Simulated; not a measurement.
# Pt6Y2, r2SCAN: a self-consistent calculation at fixed positions

Program: an electronic-structure code (development build), plane waves with its own PAW datasets. The cell is a known structure type with other elements put in, at an estimated volume, with no exact symmetry. It was generated, and needn't be a real material.

## Input

Lengths are in Å, energies in eV and positions fractional. Keys for the starting density, mixing and convergence are left out.

```yaml
crystal:
  lattice:
    - [3.05668893, 4.91525726, 0.00059568]
    - [3.10349364, -4.94560406, -0.11613269]
    - [0.079337, -0.05197158, -4.17119918]
  atoms:
    - { symbol: Pt, position: [0.831721, 0.183952, 0.772351] }
    - { symbol: Pt, position: [0.150635, 0.805176, 0.292619] }
    - { symbol: "Y", position: [0.333676, 0.610583, 0.766998] }
    - { symbol: "Y", position: [0.6258, 0.358262, 0.227412] }
    - { symbol: Pt, position: [0.295053, 0.134419, 0.769117] }
    - { symbol: Pt, position: [0.68022, 0.8753, 0.226533] }
    - { symbol: Pt, position: [0.129183, 0.313945, 0.247854] }
    - { symbol: Pt, position: [0.878472, 0.693017, 0.745069] }
kpoints:
  mp_grid: { grid: [4, 4, 4], shift: [0.0, 0.0, 0.5] }
magnetization:
  spin_polarized: false
scf:
  occupations: { method: fermi_dirac, width: 0.036 }
  lower_state_search: "off"
hamiltonian:
  pseudopotentials: { kind: paw }
  xc: r2scan
basis:
  ecutwfc: 500
```

## Result

- Free energy: -82944.3966 eV per cell, -10368.0496 eV per atom (its zero depends on the PAW datasets)
- Energy extrapolated to zero smearing: -82944.3861 eV per cell
- Valence electrons: 130
- k-points at the start of the run: 32
- Spin: not polarised

Electrons near each atom are the smooth valence density's integral over a sphere (radii in Å: Pt 1.40, Y 1.40). The spheres may overlap, only waves up to 11 Å⁻¹ are summed, and the values aren't ionic charges.

| Atom | Electrons |
|---|---|
| Pt 1 | 17.37 |
| Pt 2 | 17.39 |
| Y 3 | 9.40 |
| Y 4 | 9.30 |
| Pt 5 | 17.34 |
| Pt 6 | 17.29 |
| Pt 7 | 17.45 |
| Pt 8 | 17.44 |

Long-wave Fourier components of the smooth valence density, as its integral over the cell times exp(-iG·r), in electrons:

| h k l | d, Å | Re | Im |
|---|---|---|---|
| 0 1 0 | 5.243 | 9.05 | -1.15 |
| 1 0 0 | 5.201 | 16.8 | -1.73 |
| 1 -1 0 | 4.929 | 5.11 | 0.96 |
| 0 0 1 | 4.168 | 3.53 | 0.44 |
| 0 1 1 | 3.336 | 9.23 | -5.11 |
| 1 0 1 | 3.283 | -8.40 | 6.20 |
| 1 0 -1 | 3.223 | 2.06 | 1.53 |
| 1 -1 -1 | 3.221 | -10.4 | 3.24 |
| 0 1 -1 | 3.194 | -7.40 | -4.90 |
| 1 -1 1 | 3.146 | 13.8 | 5.72 |
| 1 1 0 | 3.078 | -8.80 | 4.40 |
| 1 -2 0 | 2.910 | -13.4 | 2.10 |
| 2 -1 0 | 2.888 | -13.2 | -4.63 |
| 0 2 0 | 2.622 | -28.6 | -0.27 |

This state isn't known to be the ground state.
